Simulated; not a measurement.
# CsH, PBE: a self-consistent calculation at fixed positions

Program: an electronic-structure code (development build), plane waves with its own PAW datasets. The cell is a known structure type with other elements put in, at an estimated volume. It was generated, and needn't be a real material.

## Input

Lengths are in Å, energies in eV and positions fractional. Keys for the starting density, mixing and convergence are left out.

```yaml
crystal:
  lattice:
    - [0.0, 3.006649, 3.006649]
    - [3.006649, 0.0, 3.006649]
    - [3.006649, 3.006649, 0.0]
  atoms:
    - { symbol: Cs, position: [0.0, 0.0, 0.0] }
    - { symbol: H, position: [0.5, 0.5, 0.5] }
kpoints:
  mp_grid: { grid: [5, 5, 5], shift: [0.0, 0.0, 0.0] }
magnetization:
  spin_polarized: false
scf:
  occupations: { method: fermi_dirac }
  lower_state_search: "off"
hamiltonian:
  pseudopotentials: { kind: paw }
  xc: pbe
basis:
  ecutwfc: 420
```

## Result

- Free energy: -5686.8704 eV per cell, -2843.4352 eV per atom (its zero depends on the PAW datasets)
- Energy extrapolated to zero smearing: -5686.8704 eV per cell
- Valence electrons: 10
- k-points at the start of the run: 10
- Spin: not polarised

Electrons near each atom are the smooth valence density's integral over a sphere (radii in Å: Cs 1.40, H 0.66). The spheres may overlap, only waves up to 11 Å⁻¹ are summed, and the values aren't ionic charges.

| Atom | Electrons |
|---|---|
| Cs 1 | 6.70 |
| H 2 | 0.62 |

Long-wave Fourier components of the smooth valence density, as its integral over the cell times exp(-iG·r), in electrons:

| h k l | d, Å | Re | Im |
|---|---|---|---|
| 0 0 1 | 3.472 | 2.91 | 0.00 |
| 0 1 0 | 3.472 | 2.91 | 0.00 |
| 1 0 0 | 3.472 | 2.91 | 0.00 |
| 1 1 1 | 3.472 | 2.91 | 0.00 |
| 0 1 1 | 3.007 | 3.92 | 0.00 |
| 1 0 1 | 3.007 | 3.92 | 0.00 |
| 1 1 0 | 3.007 | 3.92 | 0.00 |
| 1 2 1 | 2.126 | 1.42 | 0.00 |
| 2 1 1 | 2.126 | 1.42 | 0.00 |
| 0 1 -1 | 2.126 | 1.42 | 0.00 |
| 1 0 -1 | 2.126 | 1.42 | 0.00 |
| 1 1 2 | 2.126 | 1.42 | 0.00 |
| 1 -1 0 | 2.126 | 1.42 | 0.00 |
| 0 1 2 | 1.813 | -0.17 | 0.00 |

This state isn't known to be the ground state.
